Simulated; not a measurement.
# S4Bi4Cl4, PBE: a self-consistent calculation at fixed positions

Program: an electronic-structure code (development build), plane waves with its own PAW datasets. The cell matches entry 8103601 of the Crystallography Open Database, at 1.002 times its volume per atom.

## Input

Lengths are in Å, energies in eV and positions fractional. Keys for the starting density, mixing and convergence are left out.

```yaml
crystal:
  lattice:
    - [7.755683, 0.0, 0.0]
    - [0.0, 3.998017, 0.0]
    - [0.0, 0.0, 9.998295]
  atoms:
    - { symbol: S, position: [0.8214, 0.25, 0.9514] }
    - { symbol: S, position: [0.6786, 0.75, 0.4514] }
    - { symbol: S, position: [0.3214, 0.25, 0.5486] }
    - { symbol: S, position: [0.1786, 0.75, 0.0486] }
    - { symbol: Bi, position: [0.13966, 0.25, 0.8677] }
    - { symbol: Bi, position: [0.36034, 0.75, 0.3677] }
    - { symbol: Bi, position: [0.63966, 0.25, 0.6323] }
    - { symbol: Bi, position: [0.86034, 0.75, 0.1323] }
    - { symbol: Cl, position: [0.5194, 0.25, 0.1927] }
    - { symbol: Cl, position: [0.9806, 0.75, 0.6927] }
    - { symbol: Cl, position: [0.0194, 0.25, 0.3073] }
    - { symbol: Cl, position: [0.4806, 0.75, 0.8073] }
kpoints:
  mp_grid: { grid: [3, 5, 2], shift: [0.0, 0.5, 0.5] }
magnetization:
  spin_polarized: false
scf:
  occupations: { method: fermi_dirac }
  lower_state_search: "off"
hamiltonian:
  pseudopotentials: { kind: paw }
  xc: pbe
basis:
  ecutwfc: 420
```

## Result

- Free energy: -57520.1668 eV per cell, -4793.3472 eV per atom (its zero depends on the PAW datasets)
- Energy extrapolated to zero smearing: -57520.1668 eV per cell
- Valence electrons: 112
- k-points at the start of the run: 6
- Spin: not polarised

Electrons near each atom are the smooth valence density's integral over a sphere (radii in Å: S 1.32, Bi 1.40, Cl 1.28). The spheres may overlap, only waves up to 11 Å⁻¹ are summed, and the values aren't ionic charges.

| Atom | Electrons |
|---|---|
| S 1 | 5.29 |
| S 2 | 5.29 |
| S 3 | 5.29 |
| S 4 | 5.29 |
| Bi 5 | 12.62 |
| Bi 6 | 12.62 |
| Bi 7 | 12.62 |
| Bi 8 | 12.62 |
| Cl 9 | 6.17 |
| Cl 10 | 6.17 |
| Cl 11 | 6.17 |
| Cl 12 | 6.17 |

Long-wave Fourier components of the smooth valence density, as its integral over the cell times exp(-iG·r), in electrons:

| h k l | d, Å | Re | Im |
|---|---|---|---|
| 1 0 1 | 6.128 | 21.1 | 0.00 |
| 1 0 -1 | 6.128 | 21.1 | 0.00 |
| 0 0 2 | 4.999 | -5.98 | 0.00 |
| 1 0 2 | 4.202 | 24.8 | 0.00 |
| 1 0 -2 | 4.202 | -24.8 | 0.00 |
| 2 0 0 | 3.878 | 1.90 | 0.00 |
| 0 1 1 | 3.712 | 15.2 | 0.00 |
| 0 1 -1 | 3.712 | -15.2 | 0.00 |
| 2 0 1 | 3.615 | 19.8 | 0.00 |
| 2 0 -1 | 3.615 | -19.8 | 0.00 |
| 1 1 1 | 3.348 | -6.62 | 0.00 |
| 1 1 -1 | 3.348 | -6.62 | 0.00 |
| 1 -1 1 | 3.348 | 6.62 | 0.00 |
| 1 -1 -1 | 3.348 | 6.62 | 0.00 |

This state isn't known to be the ground state.
